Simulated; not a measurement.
# Al2Rb2O4, r2SCAN: a self-consistent calculation at fixed positions

Program: an electronic-structure code (development build), plane waves with its own PAW datasets. The cell is a known structure type with other elements put in, at an estimated volume. It was generated, and needn't be a real material.

## Input

Lengths are in Å, energies in eV and positions fractional. Keys for the starting density, mixing and convergence are left out.

```yaml
crystal:
  lattice:
    - [0.0, 4.022214, 4.022214]
    - [4.022214, 0.0, 4.022214]
    - [4.022214, 4.022214, 0.0]
  atoms:
    - { symbol: Al, position: [0.125, 0.125, 0.125] }
    - { symbol: Al, position: [0.875, 0.875, 0.875] }
    - { symbol: Rb, position: [0.375, 0.375, 0.375] }
    - { symbol: Rb, position: [0.625, 0.625, 0.625] }
    - { symbol: O, position: [0.0, 0.0, 0.0] }
    - { symbol: O, position: [0.5, 0.0, 0.0] }
    - { symbol: O, position: [0.0, 0.0, 0.5] }
    - { symbol: O, position: [0.0, 0.5, 0.0] }
kpoints:
  mp_grid: { grid: [4, 4, 4], shift: [0.0, 0.0, 0.0] }
magnetization:
  spin_polarized: false
scf:
  occupations: { method: cold, width: 0.0501 }
  lower_state_search: "off"
hamiltonian:
  pseudopotentials: { kind: paw }
  xc: r2scan
basis:
  ecutwfc: 500
```

## Result

- Free energy: -9922.8659 eV per cell, -1240.3582 eV per atom (its zero depends on the PAW datasets)
- Energy extrapolated to zero smearing: -9922.8659 eV per cell
- Valence electrons: 48
- k-points at the start of the run: 8
- Spin: not polarised

Electrons near each atom are the smooth valence density's integral over a sphere (radii in Å: Al 1.40, Rb 1.40, O 0.95). The spheres may overlap, only waves up to 11 Å⁻¹ are summed, and the values aren't ionic charges.

| Atom | Electrons |
|---|---|
| Al 1 | 4.68 |
| Al 2 | 4.68 |
| Rb 3 | 7.46 |
| Rb 4 | 7.46 |
| O 5 | 5.86 |
| O 6 | 5.86 |
| O 7 | 5.86 |
| O 8 | 5.86 |

Long-wave Fourier components of the smooth valence density, as its integral over the cell times exp(-iG·r), in electrons:

| h k l | d, Å | Re | Im |
|---|---|---|---|
| 0 0 1 | 4.644 | 4.31 | 0.00 |
| 0 1 0 | 4.644 | 4.31 | 0.00 |
| 1 0 0 | 4.644 | 4.31 | 0.00 |
| 1 1 1 | 4.644 | -4.31 | 0.00 |
| 0 1 -1 | 2.844 | 8.32 | 0.00 |
| 1 0 -1 | 2.844 | 8.32 | 0.00 |
| 1 1 2 | 2.844 | -8.32 | 0.00 |
| 1 2 1 | 2.844 | -8.32 | 0.00 |
| 1 -1 0 | 2.844 | 8.32 | 0.00 |
| 2 1 1 | 2.844 | -8.32 | 0.00 |
| 1 1 -1 | 2.425 | -11.9 | 0.00 |
| 1 2 0 | 2.425 | 11.9 | 0.00 |
| 2 1 0 | 2.425 | 11.9 | 0.00 |
| 2 2 1 | 2.425 | 11.9 | 0.00 |

This state isn't known to be the ground state.
